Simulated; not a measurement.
# NaInC3, B3LYP: a self-consistent calculation at fixed positions

Program: an electronic-structure code (development build), plane waves with its own PAW datasets. The cell is a known structure type with other elements put in, at an estimated volume. It was generated, and needn't be a real material.

## Input

Lengths are in Å, energies in eV and positions fractional. Keys for the starting density, mixing and convergence are left out.

```yaml
crystal:
  lattice:
    - [2.662665, 2.94977, 0.0]
    - [2.662665, -2.94977, 0.0]
    - [0.0, 0.0, -3.750885]
  atoms:
    - { symbol: Na, position: [0.0, 0.0, 0.0] }
    - { symbol: In, position: [0.5, 0.5, 0.5] }
    - { symbol: C, position: [0.0, 0.0, 0.5] }
    - { symbol: C, position: [0.5, 0.0, 0.0] }
    - { symbol: C, position: [0.0, 0.5, 0.0] }
kpoints:
  mp_grid: { grid: [3, 3, 4], shift: [0, 0, 0] }
magnetization:
  spin_polarized: false
scf:
  occupations: { method: fermi_dirac, width: 0.0524 }
hamiltonian:
  pseudopotentials: { kind: paw }
  xc: b3lyp
basis:
  ecutwfc: 420
```

## Result

The hybrid ran on the mesh above. Its free energy and density were then corrected to a 5×5×5 mesh, by adding the change that a BLYP run showed between the two meshes.

- Free energy: -7838.3348 eV per cell, -1567.6670 eV per atom (its zero depends on the PAW datasets)
- Valence electrons: 34
- k-points at the start of the run: 12
- Spin: not polarised

Electrons near each atom are the smooth valence density's integral over a sphere (radii in Å: Na 1.40, In 1.40, C 1.06). The spheres may overlap, only waves up to 11 Å⁻¹ are summed, and the values aren't ionic charges.

| Atom | Electrons |
|---|---|
| Na 1 | 10.28 |
| In 2 | 11.21 |
| C 3 | 3.32 |
| C 4 | 3.31 |
| C 5 | 3.31 |

Long-wave Fourier components of the smooth valence density, as its integral over the cell times exp(-iG·r), in electrons:

| h k l | d, Å | Re | Im |
|---|---|---|---|
| 0 1 0 | 3.953 | 1.14 | 0.00 |
| 1 0 0 | 3.953 | 1.14 | 0.00 |
| 0 0 1 | 3.751 | 1.20 | 0.00 |
| 1 -1 0 | 2.950 | 11.7 | 0.00 |
| 0 1 1 | 2.721 | 11.2 | 0.00 |
| 0 1 -1 | 2.721 | 11.2 | 0.00 |
| 1 0 1 | 2.721 | 11.2 | 0.00 |
| 1 0 -1 | 2.721 | 11.2 | 0.00 |
| 1 1 0 | 2.663 | 11.0 | 0.00 |
| 1 -1 1 | 2.319 | -4.52 | 0.00 |
| 1 -1 -1 | 2.319 | -4.52 | 0.00 |
| 1 1 1 | 2.171 | -3.78 | 0.00 |
| 1 1 -1 | 2.171 | -3.78 | 0.00 |
| 0 2 0 | 1.976 | 13.2 | 0.00 |

This state isn't known to be the ground state.
